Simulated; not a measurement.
# HgCa2N2O4K2Co2, PBE: a self-consistent calculation at fixed positions

Program: an electronic-structure code (development build), plane waves with its own PAW datasets. The cell is a stack of two films. It was generated, and needn't be a real material.

## Input

Lengths are in Å, energies in eV and positions fractional. Keys for the starting density, mixing and convergence are left out.

```yaml
crystal:
  lattice:
    - [3.882219, 0.050531, -0.074241]
    - [0.050531, 3.802459, 0.079742]
    - [-0.290661, 0.312199, 15.678107]
  atoms:
    - { symbol: Hg, position: [0.507914, 0.058285, 0.367287] }
    - { symbol: Ca, position: [0.5319, 0.022234, 0.086182] }
    - { symbol: Ca, position: [0.000323, 0.497673, 0.241591] }
    - { symbol: "N", position: [0.490515, 0.037705, 0.24096] }
    - { symbol: "N", position: [0.081402, 0.547599, 0.068124] }
    - { symbol: O, position: [0.083533, 0.41828, 0.553679] }
    - { symbol: O, position: [0.560278, 0.908842, 0.568226] }
    - { symbol: K, position: [0.55729, 0.376823, 0.919209] }
    - { symbol: K, position: [0.152912, 0.856063, 0.75682] }
    - { symbol: Co, position: [0.598927, 0.438971, 0.611787], spin: 3.0 }
    - { symbol: Co, position: [0.059456, 0.903015, 0.514427], spin: -3.0 }
    - { symbol: O, position: [0.534656, 0.347266, 0.743181] }
    - { symbol: O, position: [0.165325, 0.947856, 0.946604] }
kpoints:
  mp_grid: { grid: [5, 5, 2], shift: [0.5, 0.5, 0.5] }
magnetization:
  spin_polarized: true
scf:
  occupations: { method: fermi_dirac }
hamiltonian:
  pseudopotentials: { kind: paw }
  xc: pbe
basis:
  ecutwfc: 420
```

## Result

- Free energy: -33807.8332 eV per cell, -2600.6026 eV per atom (its zero depends on the PAW datasets)
- Energy extrapolated to zero smearing: -33807.6871 eV per cell
- Valence electrons: 126
- k-points at the start of the run: 25
- Spin: collinear
- Total spin moment of the cell: about 3.3 μB

Electrons near each atom are the smooth valence density's integral over a sphere (radii in Å: Hg 1.40, Ca 1.40, N 1.02, O 0.95, K 1.40, Co 1.39). The spheres may overlap, only waves up to 11 Å⁻¹ are summed, and the values aren't ionic charges. The spin moments are the program's own, from other spheres that don't overlap.

| Atom | Electrons | Spin moment, μB |
|---|---|---|
| Hg 1 | 18.72 | 0.00 |
| Ca 2 | 8.44 | 0.00 |
| Ca 3 | 8.41 | 0.02 |
| N 4 | 4.73 | 0.03 |
| N 5 | 4.41 | 1.00 |
| O 6 | 5.60 | 0.04 |
| O 7 | 5.61 | 0.08 |
| K 8 | 7.97 | 0.01 |
| K 9 | 7.93 | 0.01 |
| Co 10 | 16.47 | 2.43 |
| Co 11 | 16.47 | -1.94 |
| O 12 | 5.49 | 0.49 |
| O 13 | 5.42 | 0.69 |

Long-wave Fourier components of the smooth valence density, as its integral over the cell times exp(-iG·r), in electrons:

| h k l | d, Å | Re | Im |
|---|---|---|---|
| 0 0 1 | 15.659 | -26.6 | 1.52 |
| 0 0 2 | 7.830 | 13.7 | -10.6 |
| 0 0 3 | 5.220 | 4.14 | 16.1 |
| 0 0 4 | 3.915 | 1.74 | -18.9 |
| 1 0 0 | 3.879 | -18.6 | -4.09 |
| 1 0 -1 | 3.800 | 1.53 | -4.35 |
| 0 1 0 | 3.799 | 13.5 | -5.11 |
| 1 0 1 | 3.732 | 1.00 | -3.87 |
| 0 1 1 | 3.728 | -9.01 | -17.8 |
| 0 1 -1 | 3.657 | -5.61 | 13.5 |
| 1 0 -2 | 3.530 | 2.70 | 0.88 |
| 0 1 2 | 3.475 | 14.2 | 27.2 |
| 1 0 2 | 3.424 | 16.5 | -7.41 |
| 0 1 -2 | 3.363 | 7.06 | -12.9 |

This state isn't known to be the ground state.
